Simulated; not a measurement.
# Ta6Au2, r2SCAN: a self-consistent calculation at fixed positions

Program: an electronic-structure code (development build), plane waves with its own PAW datasets. The cell is disordered. It was generated, and needn't be a real material.

## Input

Lengths are in Å, energies in eV and positions fractional. Keys for the starting density, mixing and convergence are left out.

```yaml
crystal:
  lattice:
    - [5.563486, 0.409324, 0.484779]
    - [0.307616, 5.394029, -0.024619]
    - [-0.855577, 0.37382, 4.693121]
  atoms:
    - { symbol: Ta, position: [0.793815, 0.609064, 0.776954] }
    - { symbol: Ta, position: [0.450551, 0.874436, 0.391018] }
    - { symbol: Ta, position: [0.574109, 0.345813, 0.305641] }
    - { symbol: Ta, position: [0.024734, 0.682707, 0.287331] }
    - { symbol: Ta, position: [0.990379, 0.136363, 0.98661] }
    - { symbol: Ta, position: [0.297828, 0.537793, 0.820941] }
    - { symbol: Au, position: [0.132828, 0.231074, 0.493915] }
    - { symbol: Au, position: [0.432172, 0.054577, 0.882524] }
kpoints:
  mp_grid: { grid: [3, 4, 4], shift: [0.0, 0.5, 0.5] }
magnetization:
  spin_polarized: false
scf:
  occupations: { method: fermi_dirac }
  lower_state_search: "off"
hamiltonian:
  pseudopotentials: { kind: paw }
  xc: r2scan
basis:
  ecutwfc: 500
```

## Result

- Free energy: -85987.9072 eV per cell, -10748.4884 eV per atom (its zero depends on the PAW datasets)
- Energy extrapolated to zero smearing: -85987.8069 eV per cell
- Valence electrons: 116
- k-points at the start of the run: 24
- Spin: not polarised

Electrons near each atom are the smooth valence density's integral over a sphere (radii in Å: Ta 1.40, Au 1.40). The spheres may overlap, only waves up to 11 Å⁻¹ are summed, and the values aren't ionic charges.

| Atom | Electrons |
|---|---|
| Ta 1 | 11.42 |
| Ta 2 | 11.57 |
| Ta 3 | 11.23 |
| Ta 4 | 11.44 |
| Ta 5 | 11.39 |
| Ta 6 | 11.50 |
| Au 7 | 18.62 |
| Au 8 | 18.51 |

Long-wave Fourier components of the smooth valence density, as its integral over the cell times exp(-iG·r), in electrons:

| h k l | d, Å | Re | Im |
|---|---|---|---|
| 1 0 0 | 5.527 | -2.69 | -18.2 |
| 0 1 0 | 5.342 | 2.96 | -12.0 |
| 0 0 1 | 4.753 | -1.58 | 4.24 |
| 1 1 0 | 4.131 | -19.1 | -11.1 |
| 1 0 -1 | 3.788 | -7.56 | 9.55 |
| 0 1 1 | 3.692 | 7.41 | 1.30 |
| 1 -1 0 | 3.605 | -0.60 | -5.54 |
| 1 0 1 | 3.444 | -1.26 | 1.09 |
| 0 1 -1 | 3.425 | 5.43 | 2.05 |
| 1 1 -1 | 3.139 | 0.14 | 19.3 |
| 1 1 1 | 3.097 | 9.99 | -4.27 |
| 1 -1 -1 | 3.044 | -1.82 | -8.41 |
| 2 0 0 | 2.763 | 16.0 | 1.38 |
| 1 -1 1 | 2.727 | -9.41 | -1.54 |

This state isn't known to be the ground state.
